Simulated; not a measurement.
# In4O8Cd2, PBE: a self-consistent calculation at fixed positions

Program: an electronic-structure code (development build), plane waves with its own PAW datasets. The cell is strained, with displaced atoms. It was generated, and needn't be a real material.

## Input

Lengths are in Å, energies in eV and positions fractional. Keys for the starting density, mixing and convergence are left out.

```yaml
crystal:
  lattice:
    - [-0.164802, 4.713041, 4.837987]
    - [4.434658, -0.003501, 4.676686]
    - [4.425597, 4.542679, 0.00556]
  atoms:
    - { symbol: In, position: [0.628985, 0.610015, 0.62949] }
    - { symbol: In, position: [0.123905, 0.631514, 0.616276] }
    - { symbol: In, position: [0.632395, 0.624749, 0.119475] }
    - { symbol: In, position: [0.612949, 0.128373, 0.624551] }
    - { symbol: O, position: [0.864523, 0.851488, 0.87999] }
    - { symbol: O, position: [0.856563, 0.386537, 0.374743] }
    - { symbol: O, position: [0.864276, 0.868618, 0.404429] }
    - { symbol: O, position: [0.387206, 0.849263, 0.381819] }
    - { symbol: O, position: [0.406567, 0.865857, 0.863634] }
    - { symbol: O, position: [0.379827, 0.388637, 0.378549] }
    - { symbol: O, position: [0.866695, 0.412237, 0.864905] }
    - { symbol: O, position: [0.381823, 0.377254, 0.845593] }
    - { symbol: Cd, position: [0.997633, 0.019085, 0.988955] }
    - { symbol: Cd, position: [0.249628, 0.258095, 0.246573] }
kpoints:
  mp_grid: { grid: [3, 4, 4], shift: [0.5, 0.5, 0.5] }
magnetization:
  spin_polarized: false
scf:
  occupations: { method: fermi_dirac }
  lower_state_search: "off"
hamiltonian:
  pseudopotentials: { kind: paw }
  xc: pbe
basis:
  ecutwfc: 420
```

## Result

- Free energy: -43439.3134 eV per cell, -3102.8081 eV per atom (its zero depends on the PAW datasets)
- Energy extrapolated to zero smearing: -43439.3131 eV per cell
- Valence electrons: 140
- k-points at the start of the run: 24
- Spin: not polarised

Electrons near each atom are the smooth valence density's integral over a sphere (radii in Å: In 1.40, O 0.95, Cd 1.40). The spheres may overlap, only waves up to 11 Å⁻¹ are summed, and the values aren't ionic charges.

| Atom | Electrons |
|---|---|
| In 1 | 11.53 |
| In 2 | 11.52 |
| In 3 | 11.62 |
| In 4 | 11.55 |
| O 5 | 5.64 |
| O 6 | 5.63 |
| O 7 | 5.64 |
| O 8 | 5.63 |
| O 9 | 5.63 |
| O 10 | 5.66 |
| O 11 | 5.69 |
| O 12 | 5.66 |
| Cd 13 | 18.81 |
| Cd 14 | 18.91 |

Long-wave Fourier components of the smooth valence density, as its integral over the cell times exp(-iG·r), in electrons:

| h k l | d, Å | Re | Im |
|---|---|---|---|
| 1 0 0 | 5.536 | -0.06 | 0.49 |
| 0 1 0 | 5.291 | -2.23 | -1.78 |
| 1 1 1 | 5.276 | -0.07 | -1.53 |
| 0 0 1 | 5.272 | 0.67 | 0.86 |
| 1 1 0 | 4.750 | -1.89 | -0.96 |
| 1 0 1 | 4.625 | -0.09 | 1.10 |
| 0 1 1 | 4.508 | 0.09 | -0.18 |
| 2 1 1 | 3.373 | 29.2 | -0.39 |
| 1 0 -1 | 3.325 | 29.1 | 1.44 |
| 1 -1 0 | 3.290 | 28.8 | 0.12 |
| 0 1 -1 | 3.258 | 28.3 | -2.58 |
| 1 2 1 | 3.218 | 28.7 | -4.48 |
| 1 1 2 | 3.170 | 28.3 | 0.95 |
| 2 1 0 | 2.909 | 24.3 | 20.0 |

This state isn't known to be the ground state.
